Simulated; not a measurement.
# Ca2As2Cu, a composed functional: a self-consistent calculation at fixed positions

Program: an electronic-structure code (development build), plane waves with its own PAW datasets. The cell is a crystal's, with a point defect. It was generated, and needn't be a real material.

## Input

Lengths are in Å, energies in eV and positions fractional. Keys for the starting density, mixing and convergence are left out.

```yaml
crystal:
  lattice:
    - [4.314782, -0.031608, -0.092421]
    - [-2.184764, 3.700398, 0.07551]
    - [-0.169144, 0.061918, 7.947651]
  atoms:
    - { symbol: Ca, position: [0.997784, 0.993177, 0.992481] }
    - { symbol: Ca, position: [0.987946, 0.002777, 0.493604] }
    - { symbol: As, position: [0.311235, 0.625766, 0.745794] }
    - { symbol: As, position: [0.670366, 0.318725, 0.254128] }
    - { symbol: Cu, position: [0.334053, 0.662341, 0.2495], spin: 0.7 }
  symmetry: { detect: false, time_reversal: true }
kpoints:
  mp_grid: { grid: [3, 3, 1], shift: [0, 0, 0] }
magnetization:
  spin_polarized: true
scf:
  occupations: { method: fermi_dirac, width: 0.0523 }
hamiltonian:
  pseudopotentials: { kind: paw }
  xc: { exchange: pbesol, correlation: pbesol, exx: { coeff: 0.381 } }
basis:
  ecutwfc: 420
```

## Result

- Free energy: -19885.5521 eV per cell, -3977.1104 eV per atom (its zero depends on the PAW datasets)
- Energy extrapolated to zero smearing: -19885.5521 eV per cell
- Valence electrons: 69
- k-points at the start of the run: 5
- Spin: collinear
- Total spin moment of the cell: about -0.8 μB

Electrons near each atom are the smooth valence density's integral over a sphere (radii in Å: Ca 1.40, As 1.40, Cu 1.40). The spheres may overlap, only waves up to 11 Å⁻¹ are summed, and the values aren't ionic charges. The spin moments are the program's own, from other spheres that don't overlap.

| Atom | Electrons | Spin moment, μB |
|---|---|---|
| Ca 1 | 8.32 | -0.02 |
| Ca 2 | 8.35 | -0.01 |
| As 3 | 13.87 | -0.59 |
| As 4 | 14.25 | 0.03 |
| Cu 5 | 18.59 | 0.02 |

Long-wave Fourier components of the smooth valence density, as its integral over the cell times exp(-iG·r), in electrons:

| h k l | d, Å | Re | Im |
|---|---|---|---|
| 0 0 1 | 7.941 | -0.69 | -18.1 |
| 0 0 2 | 3.971 | -26.3 | 1.08 |
| 1 -1 0 | 3.745 | -5.96 | 15.8 |
| 1 0 0 | 3.698 | -4.89 | -13.6 |
| 0 1 0 | 3.684 | -8.22 | 11.3 |
| 1 -1 -1 | 3.447 | 5.57 | -10.4 |
| 1 0 -1 | 3.390 | -6.17 | -9.36 |
| 0 1 1 | 3.362 | -4.20 | 5.46 |
| 1 -1 1 | 3.330 | -4.76 | 8.73 |
| 0 1 -1 | 3.323 | 4.67 | -4.51 |
| 1 0 1 | 3.316 | 6.44 | 8.46 |
| 1 -1 -2 | 2.787 | 25.6 | -14.0 |
| 1 0 -2 | 2.746 | 26.4 | 12.1 |
| 0 1 2 | 2.721 | 28.8 | -8.76 |

This state isn't known to be the ground state.
